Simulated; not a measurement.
# MoO3Sr, r2SCAN +U: a self-consistent calculation at fixed positions

Program: an electronic-structure code (development build), plane waves with its own PAW datasets. The cell is a known structure type with other elements put in, at an estimated volume. It was generated, and needn't be a real material.

## Input

Lengths are in Å, energies in eV and positions fractional. Keys for the starting density, mixing and convergence are left out.

```yaml
crystal:
  lattice:
    - [4.07940214, 0.0, 0.0]
    - [0.0, 4.07940214, 0.0]
    - [0.0, 0.0, 4.07940214]
  atoms:
    - { symbol: Mo, position: [0.0, 0.0, 0.0], spin: 2.0 }
    - { symbol: O, position: [0.5, 0.0, 0.0] }
    - { symbol: O, position: [0.0, 0.5, 0.0] }
    - { symbol: O, position: [0.0, 0.0, 0.5] }
    - { symbol: Sr, position: [0.5, 0.5, 0.5] }
kpoints:
  mp_grid: { grid: [5, 5, 5], shift: [0.5, 0.5, 0.5] }
magnetization:
  spin_polarized: true
scf:
  occupations: { method: fermi_dirac }
hamiltonian:
  pseudopotentials: { kind: paw }
  xc: r2scan
  hubbard:
    projectors: all-electron-ortho-atomic
    sites: [{ species: Mo, l: d, u_eff: 2.87 }]
basis:
  ecutwfc: 500
```

## Result

- Free energy: -10230.8587 eV per cell, -2046.1717 eV per atom (its zero depends on the PAW datasets)
- Energy extrapolated to zero smearing: -10230.8273 eV per cell
- Valence electrons: 42
- k-points at the start of the run: 10
- Spin: collinear
- Total spin moment of the cell: about 2.0 μB

Electrons near each atom are the smooth valence density's integral over a sphere (radii in Å: Mo 1.40, O 0.95, Sr 1.40). The spheres may overlap, only waves up to 11 Å⁻¹ are summed, and the values aren't ionic charges. The spin moments are the program's own, from other spheres that don't overlap.

| Atom | Electrons | Spin moment, μB |
|---|---|---|
| Mo 1 | 12.95 | 1.22 |
| O 2 | 5.75 | 0.00 |
| O 3 | 5.75 | 0.00 |
| O 4 | 5.75 | 0.00 |
| Sr 5 | 7.96 | 0.01 |

Eigenvalues of the Hubbard occupation matrices (spin up; spin down):

- Mo 1 4d: 0.33 0.33 0.81 0.81 0.81; 0.17 0.17 0.17 0.31 0.31

Long-wave Fourier components of the smooth valence density, as its integral over the cell times exp(-iG·r), in electrons:

| h k l | d, Å | Re | Im |
|---|---|---|---|
| 0 0 1 | 4.079 | 8.71 | 0.00 |
| 0 1 0 | 4.079 | 8.71 | 0.00 |
| 1 0 0 | 4.079 | 8.71 | 0.00 |
| 0 1 1 | 2.885 | 7.21 | 0.00 |
| 0 1 -1 | 2.885 | 7.21 | 0.00 |
| 1 0 1 | 2.885 | 7.21 | 0.00 |
| 1 0 -1 | 2.885 | 7.21 | 0.00 |
| 1 1 0 | 2.885 | 7.21 | 0.00 |
| 1 -1 0 | 2.885 | 7.21 | 0.00 |
| 1 1 1 | 2.355 | -8.72 | 0.00 |
| 1 1 -1 | 2.355 | -8.72 | 0.00 |
| 1 -1 1 | 2.355 | -8.72 | 0.00 |
| 1 -1 -1 | 2.355 | -8.72 | 0.00 |
| 0 0 2 | 2.040 | 16.3 | 0.00 |

This state isn't known to be the ground state.
